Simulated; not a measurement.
# BaC2Mn2, PBE: a self-consistent calculation at fixed positions

Program: an electronic-structure code (development build), plane waves with its own PAW datasets. The cell is a known structure type with other elements put in, then strained and with its atoms displaced. It was generated, and needn't be a real material.

## Input

Lengths are in Å, energies in eV and positions fractional. Keys for the starting density, mixing and convergence are left out.

```yaml
crystal:
  lattice:
    - [0.151757, 3.756609, 0.079121]
    - [3.722775, 0.151757, -0.012708]
    - [1.957823, 1.826192, -6.201899]
  atoms:
    - { symbol: Ba, position: [0.996373, 0.002157, 0.008901] }
    - { symbol: C, position: [0.359195, 0.365964, 0.289317] }
    - { symbol: C, position: [0.659663, 0.614173, 0.717382] }
    - { symbol: Mn, position: [0.7394, 0.256185, 0.507925] }
    - { symbol: Mn, position: [0.23078, 0.76115, 0.494192] }
kpoints:
  mp_grid: { grid: [5, 5, 3], shift: [0.0, 0.0, 0.5] }
magnetization:
  spin_polarized: false
scf:
  occupations: { method: fermi_dirac }
  lower_state_search: "off"
hamiltonian:
  pseudopotentials: { kind: paw }
  xc: pbe
basis:
  ecutwfc: 420
```

## Result

- Free energy: -14245.4205 eV per cell, -2849.0841 eV per atom (its zero depends on the PAW datasets)
- Energy extrapolated to zero smearing: -14245.2952 eV per cell
- Valence electrons: 48
- k-points at the start of the run: 38
- Spin: not polarised

Electrons near each atom are the smooth valence density's integral over a sphere (radii in Å: Ba 1.40, C 1.06, Mn 1.40). The spheres may overlap, only waves up to 11 Å⁻¹ are summed, and the values aren't ionic charges.

| Atom | Electrons |
|---|---|
| Ba 1 | 7.38 |
| C 2 | 3.42 |
| C 3 | 3.40 |
| Mn 4 | 14.47 |
| Mn 5 | 14.45 |

Long-wave Fourier components of the smooth valence density, as its integral over the cell times exp(-iG·r), in electrons:

| h k l | d, Å | Re | Im |
|---|---|---|---|
| 0 0 1 | 6.231 | -21.3 | -0.20 |
| 1 0 0 | 3.629 | 1.93 | 0.35 |
| 0 1 1 | 3.568 | 2.20 | -0.47 |
| 0 1 0 | 3.550 | 0.89 | -0.33 |
| 1 0 1 | 3.546 | -0.78 | 0.00 |
| 0 0 2 | 3.115 | 20.2 | -0.49 |
| 1 0 -1 | 2.841 | 7.32 | 0.11 |
| 0 1 2 | 2.781 | 5.45 | -0.18 |
| 0 1 -1 | 2.756 | 5.16 | 0.47 |
| 1 1 1 | 2.751 | -12.4 | -0.85 |
| 1 0 2 | 2.725 | 8.50 | -0.43 |
| 1 1 0 | 2.539 | 20.4 | 0.75 |
| 1 -1 0 | 2.536 | -12.2 | -3.10 |
| 1 1 2 | 2.495 | 19.4 | 0.28 |

This state isn't known to be the ground state.
